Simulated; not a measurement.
# PdHgCl6Cs2, PBE: a self-consistent calculation at fixed positions

Program: an electronic-structure code (development build), plane waves with its own PAW datasets. The cell is strained, with displaced atoms. It was generated, and needn't be a real material.

## Input

Lengths are in Å, energies in eV and positions fractional. Keys for the starting density, mixing and convergence are left out.

```yaml
crystal:
  lattice:
    - [-0.053953, 7.718645, -0.072479]
    - [7.615538, -0.053953, 0.029311]
    - [3.759349, 3.88537, -5.539625]
  atoms:
    - { symbol: Pd, position: [0.021344, 0.001742, 0.949308] }
    - { symbol: Hg, position: [0.45338, 0.473213, 0.011388] }
    - { symbol: Cl, position: [0.302356, 0.27098, 0.448786] }
    - { symbol: Cl, position: [0.718971, 0.746468, 0.551094] }
    - { symbol: Cs, position: [0.748174, 0.251758, 0.498844] }
    - { symbol: Cs, position: [0.256438, 0.766771, 0.538132] }
    - { symbol: Cl, position: [0.242702, 0.228115, 0.971844] }
    - { symbol: Cl, position: [0.212194, 0.773862, 0.005246] }
    - { symbol: Cl, position: [0.744976, 0.730902, 0.034408] }
    - { symbol: Cl, position: [0.808993, 0.239072, 0.98352] }
kpoints:
  mp_grid: { grid: [3, 3, 3], shift: [0.0, 0.5, 0.5] }
magnetization:
  spin_polarized: false
scf:
  occupations: { method: fermi_dirac, width: 0.0185 }
  lower_state_search: "off"
hamiltonian:
  pseudopotentials: { kind: paw }
  xc: pbe
basis:
  ecutwfc: 420
```

## Result

- Free energy: -38615.8668 eV per cell, -3861.5867 eV per atom (its zero depends on the PAW datasets)
- Energy extrapolated to zero smearing: -38615.8668 eV per cell
- Valence electrons: 98
- k-points at the start of the run: 14
- Spin: not polarised

Electrons near each atom are the smooth valence density's integral over a sphere (radii in Å: Pd 1.40, Hg 1.40, Cl 1.28, Cs 1.40). The spheres may overlap, only waves up to 11 Å⁻¹ are summed, and the values aren't ionic charges.

| Atom | Electrons |
|---|---|
| Pd 1 | 17.06 |
| Hg 2 | 18.41 |
| Cl 3 | 6.17 |
| Cl 4 | 6.13 |
| Cs 5 | 6.67 |
| Cs 6 | 6.68 |
| Cl 7 | 6.17 |
| Cl 8 | 6.22 |
| Cl 9 | 6.14 |
| Cl 10 | 6.15 |

Long-wave Fourier components of the smooth valence density, as its integral over the cell times exp(-iG·r), in electrons:

| h k l | d, Å | Re | Im |
|---|---|---|---|
| 1 0 1 | 6.381 | 5.18 | -1.16 |
| 0 1 0 | 6.290 | -0.20 | -3.08 |
| 1 0 0 | 6.269 | -0.73 | -7.12 |
| 0 1 1 | 6.245 | -2.79 | 3.90 |
| 0 0 1 | 5.517 | 31.4 | 5.28 |
| 1 -1 0 | 5.458 | 32.1 | -1.22 |
| 1 1 1 | 5.383 | 30.6 | 7.48 |
| 1 -1 1 | 3.917 | 28.1 | 1.79 |
| 1 1 2 | 3.868 | 25.9 | 8.11 |
| 2 0 1 | 3.858 | 27.0 | 5.74 |
| 1 -1 -1 | 3.844 | 28.0 | -1.54 |
| 1 1 0 | 3.838 | 26.5 | 2.46 |
| 0 2 1 | 3.807 | 26.7 | 3.10 |
| 1 0 2 | 3.345 | 3.15 | 4.22 |

This state isn't known to be the ground state.
